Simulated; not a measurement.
# Tl4Zr2O8, a composed functional: a self-consistent calculation at fixed positions

Program: an electronic-structure code (development build), plane waves with its own PAW datasets. The cell is a known structure type with other elements put in, then strained and with its atoms displaced. It was generated, and needn't be a real material.

## Input

Lengths are in Å, energies in eV and positions fractional. Keys for the starting density, mixing and convergence are left out.

```yaml
crystal:
  lattice:
    - [3.148963, -0.033215, 0.032013]
    - [1.629525, -5.435244, 0.008794]
    - [-0.100877, -0.013714, -10.48166]
  atoms:
    - { symbol: Tl, position: [0.369274, 0.27093, 0.925859] }
    - { symbol: Tl, position: [0.646787, 0.723184, 0.423433] }
    - { symbol: Tl, position: [0.623262, 0.731364, 0.074465] }
    - { symbol: Tl, position: [0.372538, 0.265948, 0.568751] }
    - { symbol: Zr, position: [0.119152, 0.78856, 0.747921] }
    - { symbol: Zr, position: [0.89501, 0.226079, 0.253229] }
    - { symbol: O, position: [0.300494, 0.427046, 0.369089] }
    - { symbol: O, position: [0.716474, 0.576779, 0.868584] }
    - { symbol: O, position: [0.734554, 0.572597, 0.629932] }
    - { symbol: O, position: [0.281755, 0.42129, 0.126781] }
    - { symbol: O, position: [0.021708, 0.988905, 0.004481] }
    - { symbol: O, position: [0.987064, 0.007553, 0.497877] }
    - { symbol: O, position: [0.451577, 0.080391, 0.750955] }
    - { symbol: O, position: [0.525162, 0.917508, 0.255325] }
kpoints:
  mp_grid: { grid: [6, 4, 2], shift: [0.5, 0.0, 0.5] }
magnetization:
  spin_polarized: false
scf:
  occupations: { method: fermi_dirac }
  lower_state_search: "off"
hamiltonian:
  pseudopotentials: { kind: paw }
  xc: { exchange: rpw86, correlation: none }
basis:
  ecutwfc: 420
```

## Result

- Free energy: -58416.3669 eV per cell, -4172.5976 eV per atom (its zero depends on the PAW datasets)
- Energy extrapolated to zero smearing: -58416.2642 eV per cell
- Valence electrons: 124
- k-points at the start of the run: 24
- Spin: not polarised

Electrons near each atom are the smooth valence density's integral over a sphere (radii in Å: Tl 1.40, Zr 1.40, O 0.95). The spheres may overlap, only waves up to 11 Å⁻¹ are summed, and the values aren't ionic charges.

| Atom | Electrons |
|---|---|
| Tl 1 | 11.50 |
| Tl 2 | 11.55 |
| Tl 3 | 11.51 |
| Tl 4 | 11.52 |
| Zr 5 | 9.94 |
| Zr 6 | 9.96 |
| O 7 | 5.74 |
| O 8 | 5.69 |
| O 9 | 5.68 |
| O 10 | 5.70 |
| O 11 | 5.68 |
| O 12 | 5.68 |
| O 13 | 5.78 |
| O 14 | 5.77 |

Long-wave Fourier components of the smooth valence density, as its integral over the cell times exp(-iG·r), in electrons:

| h k l | d, Å | Re | Im |
|---|---|---|---|
| 0 0 1 | 10.480 | -0.56 | -0.70 |
| 0 1 0 | 5.418 | -0.83 | -0.13 |
| 0 0 2 | 5.240 | 5.33 | 0.97 |
| 0 1 1 | 4.819 | -1.40 | 1.53 |
| 0 1 -1 | 4.807 | 1.47 | 0.02 |
| 0 1 2 | 3.772 | -2.72 | -1.05 |
| 0 1 -2 | 3.761 | -3.38 | -0.21 |
| 0 0 3 | 3.493 | 0.74 | -1.11 |
| 1 1 0 | 3.040 | -13.3 | -1.38 |
| 1 0 0 | 3.006 | -13.3 | -0.75 |
| 0 1 3 | 2.940 | 28.3 | 0.88 |
| 1 1 -1 | 2.934 | 6.38 | -0.70 |
| 0 1 -3 | 2.932 | -27.7 | 1.99 |
| 1 1 1 | 2.905 | -5.74 | -0.99 |

This state isn't known to be the ground state.
